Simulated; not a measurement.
# PAs, LC-ωPBE: a self-consistent calculation at fixed positions

Program: an electronic-structure code (development build), plane waves with its own PAW datasets. The cell is a known structure type with other elements put in, at an estimated volume. It was generated, and needn't be a real material.

## Input

Lengths are in Å, energies in eV and positions fractional. Keys for the starting density, mixing and convergence are left out.

```yaml
crystal:
  lattice:
    - [0.0, 2.637893, 2.637893]
    - [2.637893, 0.0, 2.637893]
    - [2.637893, 2.637893, 0.0]
  atoms:
    - { symbol: P, position: [0.5, 0.5, 0.5] }
    - { symbol: As, position: [0.0, 0.0, 0.0] }
kpoints:
  mp_grid: { grid: [4, 4, 4], shift: [0, 0, 0] }
magnetization:
  spin_polarized: false
scf:
  occupations: { method: fermi_dirac }
hamiltonian:
  pseudopotentials: { kind: paw }
  xc: lc_wpbe
basis:
  ecutwfc: 420
```

## Result

The hybrid ran on the mesh above. Its free energy and density were then corrected to a 6×6×6 mesh, by adding the change that a PBE run showed between the two meshes.

- Free energy: -5612.0439 eV per cell, -2806.0220 eV per atom (its zero depends on the PAW datasets)
- Valence electrons: 20
- k-points at the start of the run: 8
- Spin: not polarised

Electrons near each atom are the smooth valence density's integral over a sphere (radii in Å: P 1.39, As 1.40). The spheres may overlap, only waves up to 11 Å⁻¹ are summed, and the values aren't ionic charges.

| Atom | Electrons |
|---|---|
| P 1 | 4.41 |
| As 2 | 13.91 |

Long-wave Fourier components of the smooth valence density, as its integral over the cell times exp(-iG·r), in electrons:

| h k l | d, Å | Re | Im |
|---|---|---|---|
| 0 0 1 | 3.046 | 8.27 | 0.00 |
| 0 1 0 | 3.046 | 8.27 | 0.00 |
| 1 0 0 | 3.046 | 8.27 | 0.00 |
| 1 1 1 | 3.046 | 8.27 | 0.00 |
| 0 1 1 | 2.638 | 10.3 | 0.00 |
| 1 0 1 | 2.638 | 10.3 | 0.00 |
| 1 1 0 | 2.638 | 10.3 | 0.00 |
| 0 1 -1 | 1.865 | 6.72 | 0.00 |
| 1 0 -1 | 1.865 | 6.72 | 0.00 |
| 1 1 2 | 1.865 | 6.72 | 0.00 |
| 1 2 1 | 1.865 | 6.72 | 0.00 |
| 1 -1 0 | 1.865 | 6.72 | 0.00 |
| 2 1 1 | 1.865 | 6.72 | 0.00 |
| 0 1 2 | 1.591 | 5.66 | 0.00 |

This state isn't known to be the ground state.
